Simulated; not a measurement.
# SnAl7Eu4, PBE: a self-consistent calculation at fixed positions

Program: an electronic-structure code (development build), plane waves with its own PAW datasets. The cell is a crystal's, with a point defect. It was generated, and needn't be a real material.

## Input

Lengths are in Å, energies in eV and positions fractional. Keys for the starting density, mixing and convergence are left out.

```yaml
crystal:
  lattice:
    - [-4.400825, 8.37866, 4.10137]
    - [4.488485, -0.025612, 4.240255]
    - [4.400773, 4.158253, 0.062101]
  atoms:
    - { symbol: Sn, position: [0.31572, 0.931514, 0.614796] }
    - { symbol: Al, position: [0.811725, 0.420858, 0.630177] }
    - { symbol: Al, position: [0.063511, 0.6871, 0.628516] }
    - { symbol: Al, position: [0.561636, 0.19167, 0.616648] }
    - { symbol: Al, position: [0.306141, 0.92504, 0.135418] }
    - { symbol: Al, position: [0.805259, 0.425556, 0.126403] }
    - { symbol: Al, position: [0.315204, 0.433659, 0.62068] }
    - { symbol: Al, position: [0.809318, 0.933132, 0.627447] }
    - { symbol: Eu, position: [0.001, 0.00108, 0.993543] }
    - { symbol: Eu, position: [0.508136, 0.518422, 0.992322] }
    - { symbol: Eu, position: [0.131301, 0.377792, 0.250641] }
    - { symbol: Eu, position: [0.62417, 0.869734, 0.256531] }
kpoints:
  mp_grid: { grid: [2, 4, 4], shift: [0.5, 0.5, 0.0] }
magnetization:
  spin_polarized: false
scf:
  occupations: { method: fermi_dirac }
  lower_state_search: "off"
hamiltonian:
  pseudopotentials: { kind: paw }
  xc: pbe
basis:
  ecutwfc: 420
```

## Result

- Free energy: -44830.4474 eV per cell, -3735.8706 eV per atom (its zero depends on the PAW datasets)
- Energy extrapolated to zero smearing: -44828.7202 eV per cell
- Valence electrons: 103
- k-points at the start of the run: 16
- Spin: not polarised

Electrons near each atom are the smooth valence density's integral over a sphere (radii in Å: Sn 1.40, Al 1.40, Eu 1.40). The spheres may overlap, only waves up to 11 Å⁻¹ are summed, and the values aren't ionic charges.

| Atom | Electrons |
|---|---|
| Sn 1 | 12.28 |
| Al 2 | 1.84 |
| Al 3 | 1.86 |
| Al 4 | 1.87 |
| Al 5 | 1.87 |
| Al 6 | 1.85 |
| Al 7 | 1.87 |
| Al 8 | 1.85 |
| Eu 9 | 14.70 |
| Eu 10 | 14.72 |
| Eu 11 | 14.71 |
| Eu 12 | 14.71 |

Long-wave Fourier components of the smooth valence density, as its integral over the cell times exp(-iG·r), in electrons:

| h k l | d, Å | Re | Im |
|---|---|---|---|
| 1 0 0 | 9.753 | -4.90 | -9.40 |
| 0 1 1 | 5.304 | -9.18 | 4.25 |
| 0 1 0 | 5.106 | 8.28 | 5.83 |
| 1 0 1 | 5.040 | 8.60 | 4.90 |
| 1 -1 0 | 4.981 | 15.2 | 16.6 |
| 1 1 1 | 4.942 | 28.8 | 27.7 |
| 2 0 0 | 4.876 | 14.2 | -16.5 |
| 0 0 1 | 4.850 | 13.8 | -14.5 |
| 1 -1 -1 | 4.421 | 1.31 | 8.88 |
| 2 0 1 | 4.180 | 0.08 | -7.97 |
| 1 1 0 | 4.173 | 0.47 | -10.9 |
| 2 -1 0 | 3.975 | -2.53 | 7.85 |
| 1 0 -1 | 3.872 | -1.63 | 8.32 |
| 2 1 1 | 3.853 | 4.84 | -6.40 |

This state isn't known to be the ground state.
